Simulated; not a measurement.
# N4P2Tb2, PBE: a self-consistent calculation at fixed positions

Program: an electronic-structure code (development build), plane waves with its own PAW datasets. The cell is a known structure type with other elements put in, then strained and with its atoms displaced. It was generated, and needn't be a real material.

## Input

Lengths are in Å, energies in eV and positions fractional. Keys for the starting density, mixing and convergence are left out.

```yaml
crystal:
  lattice:
    - [0.049556, 5.21421, 0.221018]
    - [5.039833, 0.049556, -0.065721]
    - [2.595821, 2.459947, -4.021846]
  atoms:
    - { symbol: "N", position: [0.388841, 0.306883, 0.730853] }
    - { symbol: "N", position: [0.698595, 0.139235, 0.238712] }
    - { symbol: "N", position: [0.874361, 0.934593, 0.757079] }
    - { symbol: "N", position: [0.051232, 0.642773, 0.249974] }
    - { symbol: P, position: [0.992518, 0.017822, 0.999186] }
    - { symbol: P, position: [0.741444, 0.254917, 0.527688] }
    - { symbol: Tb, position: [0.497014, 0.498443, 0.009348] }
    - { symbol: Tb, position: [0.247401, 0.744179, 0.493935] }
kpoints:
  mp_grid: { grid: [4, 4, 5], shift: [0.5, 0.5, 0.0] }
magnetization:
  spin_polarized: false
scf:
  occupations: { method: fermi_dirac, width: 0.0845 }
hamiltonian:
  pseudopotentials: { kind: paw }
  xc: pbe
basis:
  ecutwfc: 420
```

## Result

- Free energy: -22926.2776 eV per cell, -2865.7847 eV per atom (its zero depends on the PAW datasets)
- Energy extrapolated to zero smearing: -22925.7117 eV per cell
- Valence electrons: 68
- k-points at the start of the run: 40
- Spin: not polarised

Electrons near each atom are the smooth valence density's integral over a sphere (radii in Å: N 1.02, P 1.39, Tb 1.40). The spheres may overlap, only waves up to 11 Å⁻¹ are summed, and the values aren't ionic charges.

| Atom | Electrons |
|---|---|
| N 1 | 4.98 |
| N 2 | 4.93 |
| N 3 | 4.99 |
| N 4 | 4.98 |
| P 5 | 5.50 |
| P 6 | 5.47 |
| Tb 7 | 17.21 |
| Tb 8 | 17.22 |

Long-wave Fourier components of the smooth valence density, as its integral over the cell times exp(-iG·r), in electrons:

| h k l | d, Å | Re | Im |
|---|---|---|---|
| 1 0 0 | 4.566 | -9.38 | -9.04 |
| 0 1 1 | 4.341 | -7.16 | -8.76 |
| 0 1 0 | 4.239 | -9.90 | 8.96 |
| 1 0 1 | 4.228 | -10.0 | 10.2 |
| 0 0 1 | 4.087 | 0.01 | -0.89 |
| 1 1 1 | 3.657 | 0.18 | -2.08 |
| 1 -1 0 | 3.581 | 0.04 | -0.66 |
| 1 -1 -1 | 2.803 | 24.7 | -10.6 |
| 1 1 0 | 2.781 | 25.4 | 12.6 |
| 1 1 2 | 2.673 | 23.7 | -11.2 |
| 2 0 1 | 2.600 | 13.1 | 0.69 |
| 1 -1 1 | 2.596 | 22.3 | 10.9 |
| 0 2 1 | 2.519 | 12.5 | 0.80 |
| 1 0 -1 | 2.502 | -9.89 | 10.8 |

This state isn't known to be the ground state.
